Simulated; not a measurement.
# K2TeCl5Br, r2SCAN: a self-consistent calculation at fixed positions

Program: an electronic-structure code (development build), plane waves with its own PAW datasets. The cell is a crystal's, with a point defect. It was generated, and needn't be a real material.

## Input

Lengths are in Å, energies in eV and positions fractional. Keys for the starting density, mixing and convergence are left out.

```yaml
crystal:
  lattice:
    - [-0.011334, 5.293752, 5.300467]
    - [5.203537, 0.088068, 5.201064]
    - [5.329017, 5.319829, -0.037411]
  atoms:
    - { symbol: K, position: [0.234043, 0.320651, 0.240315] }
    - { symbol: K, position: [0.79105, 0.676942, 0.792073] }
    - { symbol: Te, position: [0.992525, 0.974918, 0.994804] }
    - { symbol: Cl, position: [0.802903, 0.230361, 0.229608] }
    - { symbol: Br, position: [0.221477, 0.752275, 0.285425] }
    - { symbol: Cl, position: [0.270535, 0.770058, 0.708147] }
    - { symbol: Cl, position: [0.7906, 0.241447, 0.761092] }
    - { symbol: Cl, position: [0.225941, 0.222663, 0.758049] }
    - { symbol: Cl, position: [0.737456, 0.792089, 0.251533] }
kpoints:
  mp_grid: { grid: [3, 3, 3], shift: [0.5, 0.5, 0.0] }
magnetization:
  spin_polarized: false
scf:
  occupations: { method: cold, width: 0.0134 }
  lower_state_search: "off"
hamiltonian:
  pseudopotentials: { kind: paw }
  xc: r2scan
basis:
  ecutwfc: 500
```

## Result

- Free energy: -18301.6292 eV per cell, -2033.5144 eV per atom (its zero depends on the PAW datasets)
- Energy extrapolated to zero smearing: -18301.6292 eV per cell
- Valence electrons: 76
- k-points at the start of the run: 14
- Spin: not polarised

Electrons near each atom are the smooth valence density's integral over a sphere (radii in Å: K 1.40, Te 1.40, Cl 1.28, Br 1.40). The spheres may overlap, only waves up to 11 Å⁻¹ are summed, and the values aren't ionic charges.

| Atom | Electrons |
|---|---|
| K 1 | 7.77 |
| K 2 | 7.78 |
| Te 3 | 13.98 |
| Cl 4 | 6.19 |
| Br 5 | 6.09 |
| Cl 6 | 6.17 |
| Cl 7 | 6.29 |
| Cl 8 | 6.22 |
| Cl 9 | 6.27 |

Long-wave Fourier components of the smooth valence density, as its integral over the cell times exp(-iG·r), in electrons:

| h k l | d, Å | Re | Im |
|---|---|---|---|
| 0 0 1 | 6.155 | 14.4 | 0.41 |
| 1 0 0 | 6.115 | 20.2 | 0.14 |
| 1 1 1 | 6.097 | 18.2 | 2.81 |
| 0 1 0 | 5.963 | 11.2 | 1.65 |
| 0 1 1 | 5.270 | 9.91 | -0.68 |
| 1 1 0 | 5.268 | 9.95 | -0.06 |
| 1 0 1 | 5.261 | 11.5 | 6.00 |
| 1 0 -1 | 3.775 | 13.5 | 3.65 |
| 1 1 2 | 3.765 | 13.5 | 0.92 |
| 2 1 1 | 3.746 | 14.0 | -1.90 |
| 0 1 -1 | 3.700 | 11.7 | -0.55 |
| 1 -1 0 | 3.683 | 12.1 | 1.94 |
| 1 2 1 | 3.678 | 10.9 | 1.71 |
| 0 1 2 | 3.216 | 8.54 | 2.88 |

This state isn't known to be the ground state.
